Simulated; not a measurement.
# Mo2O2I2, RPBE +U: a self-consistent calculation at fixed positions

Program: an electronic-structure code (development build), plane waves with its own PAW datasets. The cell is a known structure type with other elements put in, at an estimated volume. It was generated, and needn't be a real material.

## Input

Lengths are in Å, energies in eV and positions fractional. Keys for the starting density, mixing and convergence are left out.

```yaml
crystal:
  lattice:
    - [3.923002, 0.0, 0.0]
    - [0.0, 3.923002, 0.0]
    - [0.0, 0.0, 8.899062]
  atoms:
    - { symbol: Mo, position: [0.0, 0.5, 0.13], spin: 2.0 }
    - { symbol: Mo, position: [0.5, 0.0, 0.87], spin: -2.0 }
    - { symbol: O, position: [0.0, 0.0, 0.0], spin: 0.0 }
    - { symbol: O, position: [0.5, 0.5, 0.0], spin: 0.0 }
    - { symbol: I, position: [0.0, 0.5, 0.67], spin: 0.0 }
    - { symbol: I, position: [0.5, 0.0, 0.33], spin: 0.0 }
kpoints:
  mp_grid: { grid: [5, 5, 2], shift: [0.0, 0.0, 0.5] }
magnetization:
  spin_polarized: true
scf:
  occupations: { method: fermi_dirac, width: 0.0199 }
hamiltonian:
  pseudopotentials: { kind: paw }
  xc: rpbe
  hubbard:
    projectors: all-electron-ortho-atomic
    sites: [{ species: Mo, l: d, u_eff: 3.16 }]
    double_counting: amf
basis:
  ecutwfc: 420
```

## Result

- Free energy: -26107.6093 eV per cell, -4351.2682 eV per atom (its zero depends on the PAW datasets)
- Energy extrapolated to zero smearing: -26107.6093 eV per cell
- Valence electrons: 74
- k-points at the start of the run: 25 (the crystal's symmetry wasn't imposed)
- Spin: collinear
- Total spin moment of the cell: about 0.0 μB

Electrons near each atom are the smooth valence density's integral over a sphere (radii in Å: Mo 1.40, O 0.95, I 1.40). The spheres may overlap, only waves up to 11 Å⁻¹ are summed, and the values aren't ionic charges. The spin moments are the program's own, from other spheres that don't overlap.

| Atom | Electrons | Spin moment, μB |
|---|---|---|
| Mo 1 | 12.08 | 0.57 |
| Mo 2 | 12.08 | -0.57 |
| O 3 | 5.60 | 0.00 |
| O 4 | 5.60 | 0.00 |
| I 5 | 15.08 | -0.07 |
| I 6 | 15.08 | 0.07 |

Long-wave Fourier components of the smooth valence density, as its integral over the cell times exp(-iG·r), in electrons:

| h k l | d, Å | Re | Im |
|---|---|---|---|
| 0 0 1 | 8.899 | 13.9 | 0.00 |
| 0 0 2 | 4.449 | -4.69 | 0.00 |
| 0 1 1 | 3.590 | 0.00 | -7.44 |
| 0 1 -1 | 3.590 | 0.00 | 7.44 |
| 1 0 1 | 3.590 | 0.00 | 7.44 |
| 1 0 -1 | 3.590 | 0.00 | -7.44 |
| 0 0 3 | 2.966 | 17.4 | 0.00 |
| 0 1 2 | 2.943 | 0.00 | 31.5 |
| 0 1 -2 | 2.943 | 0.00 | -31.5 |
| 1 0 2 | 2.943 | 0.00 | -31.5 |
| 1 0 -2 | 2.943 | 0.00 | 31.5 |
| 1 1 0 | 2.774 | -24.7 | 0.00 |
| 1 -1 0 | 2.774 | -24.6 | 0.00 |
| 1 1 1 | 2.648 | 7.61 | 0.00 |

This state isn't known to be the ground state.
